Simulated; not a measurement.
# Se8La4Cu4, BLYP: a self-consistent calculation at fixed positions

Program: an electronic-structure code (development build), plane waves with its own PAW datasets. The cell matches entry 1532579 of the Crystallography Open Database, at 1.022 times its volume per atom.

## Input

Lengths are in Å, energies in eV and positions fractional. Keys for the starting density, mixing and convergence are left out.

```yaml
crystal:
  lattice:
    - [6.86292796, 0.0, 0.0]
    - [0.0, 7.63591631, 0.0]
    - [-0.95636032, 0.0, 7.19342454]
  atoms:
    - { symbol: Se, position: [0.58664, 0.27418, 0.00057] }
    - { symbol: Se, position: [0.41336, 0.77418, 0.49943] }
    - { symbol: Se, position: [0.41336, 0.72582, 0.99943] }
    - { symbol: Se, position: [0.58664, 0.22582, 0.50057] }
    - { symbol: La, position: [0.30828, 0.04995, 0.19935] }
    - { symbol: La, position: [0.69172, 0.54995, 0.30065] }
    - { symbol: La, position: [0.69172, 0.95005, 0.80065] }
    - { symbol: La, position: [0.30828, 0.45005, 0.69935] }
    - { symbol: Se, position: [0.09587, 0.38951, 0.27735] }
    - { symbol: Se, position: [0.90413, 0.88951, 0.22265] }
    - { symbol: Se, position: [0.90413, 0.61049, 0.72265] }
    - { symbol: Se, position: [0.09587, 0.11049, 0.77735] }
    - { symbol: Cu, position: [0.072, 0.6621, 0.0522] }
    - { symbol: Cu, position: [0.928, 0.1621, 0.4478] }
    - { symbol: Cu, position: [0.928, 0.3379, 0.9478] }
    - { symbol: Cu, position: [0.072, 0.8379, 0.5522] }
kpoints:
  mp_grid: { grid: [3, 3, 3], shift: [0.5, 0.0, 0.5] }
magnetization:
  spin_polarized: false
scf:
  occupations: { method: fermi_dirac }
  lower_state_search: "off"
hamiltonian:
  pseudopotentials: { kind: paw }
  xc: blyp
basis:
  ecutwfc: 420
```

## Result

- Free energy: -95475.6727 eV per cell, -5967.2295 eV per atom (its zero depends on the PAW datasets)
- Energy extrapolated to zero smearing: -95475.6722 eV per cell
- Valence electrons: 248
- k-points at the start of the run: 10
- Spin: not polarised

Electrons near each atom are the smooth valence density's integral over a sphere (radii in Å: Se 1.40, La 1.40, Cu 1.40). The spheres may overlap, only waves up to 11 Å⁻¹ are summed, and the values aren't ionic charges.

| Atom | Electrons |
|---|---|
| Se 1 | 15.22 |
| Se 2 | 15.22 |
| Se 3 | 15.22 |
| Se 4 | 15.22 |
| La 5 | 8.18 |
| La 6 | 8.18 |
| La 7 | 8.18 |
| La 8 | 8.18 |
| Se 9 | 15.17 |
| Se 10 | 15.17 |
| Se 11 | 15.17 |
| Se 12 | 15.17 |
| Cu 13 | 18.49 |
| Cu 14 | 18.49 |
| Cu 15 | 18.49 |
| Cu 16 | 18.49 |

Long-wave Fourier components of the smooth valence density, as its integral over the cell times exp(-iG·r), in electrons:

| h k l | d, Å | Re | Im |
|---|---|---|---|
| 1 0 0 | 6.803 | 50.0 | 0.00 |
| 0 1 1 | 5.236 | -26.4 | 0.00 |
| 0 1 -1 | 5.236 | -26.4 | 0.00 |
| 1 1 0 | 5.080 | 25.5 | 0.00 |
| 1 -1 0 | 5.080 | -25.5 | 0.00 |
| 1 1 -1 | 4.356 | -25.5 | 0.00 |
| 1 -1 -1 | 4.356 | -25.5 | 0.00 |
| 1 1 1 | 3.969 | -12.3 | 0.00 |
| 1 -1 1 | 3.969 | -12.3 | 0.00 |
| 0 2 0 | 3.818 | -49.5 | 0.00 |
| 0 0 2 | 3.597 | 35.7 | 0.00 |
| 2 0 0 | 3.401 | 62.4 | 0.00 |
| 0 2 1 | 3.372 | 17.3 | 0.00 |
| 0 2 -1 | 3.372 | -17.3 | 0.00 |

This state isn't known to be the ground state.
